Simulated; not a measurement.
# S2Na4, a composed functional: a self-consistent calculation at fixed positions

Program: an electronic-structure code (development build), plane waves with its own PAW datasets. The cell is a slab in vacuum. It was generated, and needn't be a real material.

## Input

Lengths are in Å, energies in eV and positions fractional. Keys for the starting density, mixing and convergence are left out.

```yaml
crystal:
  lattice:
    - [4.512087, 0.0, 0.0]
    - [-2.408618, -3.901895, 0.0]
    - [0.0, 0.0, 21.6078532]
  atoms:
    - { symbol: S, position: [0.728148, 0.3442, 0.53664985] }
    - { symbol: S, position: [0.291006, 0.634133, 0.3933755] }
    - { symbol: Na, position: [0.029112, 0.972991, 0.47006442] }
    - { symbol: Na, position: [0.988043, 0.98748, 0.6066245] }
    - { symbol: Na, position: [0.650321, 0.33004, 0.40512305] }
    - { symbol: Na, position: [0.367202, 0.650148, 0.53193671] }
kpoints:
  mp_grid: { grid: [5, 5, 1], shift: [0.5, 0.5, 0.0] }
magnetization:
  spin_polarized: false
scf:
  occupations: { method: fermi_dirac }
  lower_state_search: "off"
hamiltonian:
  pseudopotentials: { kind: paw }
  xc: { exchange: { slater: 0.69, rpbe: 0.31 }, correlation: vwn5 }
efield:
  axis: 3
  dipole_correction: true
basis:
  ecutwfc: 420
```

## Result

- Free energy: -7685.1508 eV per cell, -1280.8585 eV per atom (its zero depends on the PAW datasets)
- Energy extrapolated to zero smearing: -7685.1136 eV per cell
- Valence electrons: 48
- k-points at the start of the run: 13
- Spin: not polarised

Electrons near each atom are the smooth valence density's integral over a sphere (radii in Å: S 1.32, Na 1.40). The spheres may overlap, only waves up to 11 Å⁻¹ are summed, and the values aren't ionic charges.

| Atom | Electrons |
|---|---|
| S 1 | 5.33 |
| S 2 | 5.23 |
| Na 3 | 8.33 |
| Na 4 | 8.23 |
| Na 5 | 8.47 |
| Na 6 | 8.52 |

Long-wave Fourier components of the smooth valence density, as its integral over the cell times exp(-iG·r), in electrons:

| h k l | d, Å | Re | Im |
|---|---|---|---|
| 0 0 1 | 21.608 | -42.3 | -1.79 |
| 0 0 2 | 10.804 | 27.7 | 2.56 |
| 0 0 3 | 7.203 | -10.4 | -1.81 |
| 0 0 4 | 5.402 | -2.96 | -0.08 |
| 0 0 5 | 4.322 | 8.83 | 2.20 |
| 1 -1 0 | 3.972 | 4.34 | -1.37 |
| 1 -1 1 | 3.906 | -6.74 | 6.22 |
| 1 -1 -1 | 3.906 | -0.88 | -4.34 |
| 0 1 0 | 3.902 | 1.82 | 0.97 |
| 0 1 1 | 3.840 | -3.82 | 3.99 |
| 0 1 -1 | 3.840 | 0.83 | -6.57 |
| 1 0 0 | 3.840 | 3.71 | -0.17 |
| 1 0 1 | 3.780 | -2.45 | 5.46 |
| 1 0 -1 | 3.780 | -3.72 | -4.47 |

This state isn't known to be the ground state.
